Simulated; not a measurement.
# Ag4Sc4O8, PBE: a self-consistent calculation at fixed positions

Program: an electronic-structure code (development build), plane waves with its own PAW datasets. The cell is a slab in vacuum. It was generated, and needn't be a real material.

## Input

Lengths are in Å, energies in eV and positions fractional. Keys for the starting density, mixing and convergence are left out.

```yaml
crystal:
  lattice:
    - [12.372591, 0.0, 0.0]
    - [0.211611, -3.170462, 0.0]
    - [0.0, 0.0, 21.25090659]
  atoms:
    - { symbol: Ag, position: [0.247333, 0.565089, 0.43222021] }
    - { symbol: Ag, position: [0.254117, 0.040626, 0.55932412] }
    - { symbol: Ag, position: [0.753467, 0.040776, 0.47517975] }
    - { symbol: Ag, position: [0.772014, 0.519364, 0.60381848] }
    - { symbol: Sc, position: [0.999294, 0.079103, 0.39420223] }
    - { symbol: Sc, position: [0.008092, 0.52964, 0.52385922] }
    - { symbol: Sc, position: [0.500015, 0.072847, 0.39615879] }
    - { symbol: Sc, position: [0.500344, 0.574, 0.52021342] }
    - { symbol: O, position: [0.081675, 0.583977, 0.43009356] }
    - { symbol: O, position: [0.097182, 0.076824, 0.56370599] }
    - { symbol: O, position: [0.589606, 0.042893, 0.4741756] }
    - { symbol: O, position: [0.579104, 0.543917, 0.60579777] }
    - { symbol: O, position: [0.418445, 0.600753, 0.43827252] }
    - { symbol: O, position: [0.423473, 0.040974, 0.55880127] }
    - { symbol: O, position: [0.914284, 0.094319, 0.47346227] }
    - { symbol: O, position: [0.925332, 0.522499, 0.60037413] }
kpoints:
  mp_grid: { grid: [2, 6, 1], shift: [0.0, 0.0, 0.0] }
magnetization:
  spin_polarized: false
scf:
  occupations: { method: fermi_dirac }
hamiltonian:
  pseudopotentials: { kind: paw }
  xc: pbe
basis:
  ecutwfc: 420
efield:
  axis: 3
  dipole_correction: true
```

## Result

- Free energy: -43446.9288 eV per cell, -2715.4331 eV per atom (its zero depends on the PAW datasets)
- Energy extrapolated to zero smearing: -43446.7514 eV per cell
- Valence electrons: 168
- k-points at the start of the run: 8
- Spin: not polarised

Electrons near each atom are the smooth valence density's integral over a sphere (radii in Å: Ag 1.40, Sc 1.40, O 0.95). The spheres may overlap, only waves up to 11 Å⁻¹ are summed, and the values aren't ionic charges.

| Atom | Electrons |
|---|---|
| Ag 1 | 18.07 |
| Ag 2 | 18.18 |
| Ag 3 | 18.17 |
| Ag 4 | 18.07 |
| Sc 5 | 9.96 |
| Sc 6 | 10.24 |
| Sc 7 | 9.84 |
| Sc 8 | 10.40 |
| O 9 | 5.74 |
| O 10 | 5.67 |
| O 11 | 5.73 |
| O 12 | 5.36 |
| O 13 | 5.73 |
| O 14 | 5.66 |
| O 15 | 5.72 |
| O 16 | 5.60 |

Long-wave Fourier components of the smooth valence density, as the integral over the cell of the density times exp(-iG·r), in electrons:

| h k l | d, Å | Re | Im |
|---|---|---|---|
| 0 0 1 | 21.251 | -150 | 2.45 |
| 1 0 0 | 12.345 | 2.48 | -0.87 |
| 1 0 1 | 10.675 | -13.0 | 3.10 |
| 1 0 -1 | 10.675 | 9.40 | 1.28 |
| 0 0 2 | 10.626 | 103 | -3.70 |
| 1 0 2 | 8.053 | 15.9 | -6.22 |
| 1 0 -2 | 8.053 | -15.8 | -3.06 |
| 0 0 3 | 7.084 | -46.1 | 2.47 |
| 2 0 0 | 6.173 | -7.53 | 3.79 |
| 1 0 3 | 6.144 | -8.62 | 6.59 |
| 1 0 -3 | 6.144 | 12.7 | 2.98 |
| 2 0 1 | 5.928 | 5.07 | -15.2 |
| 2 0 -1 | 5.928 | 10.2 | 8.95 |
| 2 0 2 | 5.337 | -3.23 | 18.5 |

This state isn't known to be the ground state.
